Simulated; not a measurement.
# O6Sr2MoMn, PBE +U: a self-consistent calculation at fixed positions

Program: an electronic-structure code (development build), plane waves with its own PAW datasets. The cell is a known structure type with other elements put in, then strained and with its atoms displaced. It was generated, and needn't be a real material.

## Input

Lengths are in Å, energies in eV and positions fractional. Keys for the starting density, mixing and convergence are left out.

```yaml
crystal:
  lattice:
    - [0.083791, 3.995517, 3.89255]
    - [3.986541, 0.071156, 3.905185]
    - [3.962832, 3.984443, 0.094865]
  atoms:
    - { symbol: O, position: [0.699442, 0.321617, 0.245251] }
    - { symbol: O, position: [0.256063, 0.745493, 0.240729] }
    - { symbol: O, position: [0.285643, 0.750367, 0.697952] }
    - { symbol: O, position: [0.759388, 0.274797, 0.705656] }
    - { symbol: O, position: [0.240592, 0.273065, 0.739108] }
    - { symbol: O, position: [0.742233, 0.722454, 0.260788] }
    - { symbol: Sr, position: [0.25901, 0.241269, 0.257783] }
    - { symbol: Sr, position: [0.791247, 0.744128, 0.726781] }
    - { symbol: Mo, position: [0.499018, 0.484189, 0.52662], spin: 2.0 }
    - { symbol: Mn, position: [0.016948, 0.990296, 0.9904], spin: -4.5 }
kpoints:
  mp_grid: { grid: [4, 4, 4], shift: [0.5, 0.5, 0.5] }
magnetization:
  spin_polarized: true
scf:
  occupations: { method: fermi_dirac, width: 0.0197 }
hamiltonian:
  pseudopotentials: { kind: paw }
  xc: pbe
  hubbard:
    projectors: all-electron-ortho-atomic
    sites:
      - { species: Mn, l: d, u_eff: 3.98 }
      - { species: Mo, l: d, u_eff: 2.27 }
      - { species: O, l: p, u_eff: 0.0 }
    v: [{ species: [Mn, O], l: [d, p], v: 1.1, r_cut: 2.323 }]
basis:
  ecutwfc: 420
```

## Result

- Free energy: -19350.8327 eV per cell, -1935.0833 eV per atom (its zero depends on the PAW datasets)
- Energy extrapolated to zero smearing: -19350.8327 eV per cell
- Valence electrons: 85
- k-points at the start of the run: 32
- Spin: collinear
- Total spin moment of the cell: about -5.0 μB

Electrons near each atom are the smooth valence density's integral over a sphere (radii in Å: O 0.95, Sr 1.40, Mo 1.40, Mn 1.40). The spheres may overlap, only waves up to 11 Å⁻¹ are summed, and the values aren't ionic charges. The spin moments are the program's own, from other spheres that don't overlap.

| Atom | Electrons | Spin moment, μB |
|---|---|---|
| O 1 | 5.82 | -0.03 |
| O 2 | 5.75 | -0.06 |
| O 3 | 5.89 | -0.03 |
| O 4 | 5.87 | -0.03 |
| O 5 | 5.85 | -0.02 |
| O 6 | 5.81 | -0.04 |
| Sr 7 | 8.07 | 0.00 |
| Sr 8 | 8.08 | 0.00 |
| Mo 9 | 15.06 | -0.10 |
| Mn 10 | 14.74 | -3.81 |

Long-wave Fourier components of the smooth valence density, as its integral over the cell times exp(-iG·r), in electrons:

| h k l | d, Å | Re | Im |
|---|---|---|---|
| 1 1 1 | 4.614 | -0.10 | 0.67 |
| 0 1 0 | 4.504 | -2.68 | 0.46 |
| 1 0 0 | 4.484 | 0.79 | -1.74 |
| 0 0 1 | 4.465 | -2.40 | 1.68 |
| 1 0 1 | 3.953 | 19.0 | 0.91 |
| 0 1 1 | 3.931 | 20.0 | 1.33 |
| 1 1 0 | 3.850 | 19.2 | -1.88 |
| 1 1 2 | 2.808 | 17.2 | -3.83 |
| 1 2 1 | 2.789 | 17.6 | 1.96 |
| 2 1 1 | 2.787 | 16.3 | -3.90 |
| 1 -1 0 | 2.767 | 17.4 | -5.84 |
| 0 1 -1 | 2.730 | 15.9 | 0.30 |
| 1 0 -1 | 2.714 | 16.2 | -3.32 |
| 2 1 2 | 2.407 | 4.21 | 1.24 |

This state isn't known to be the ground state.
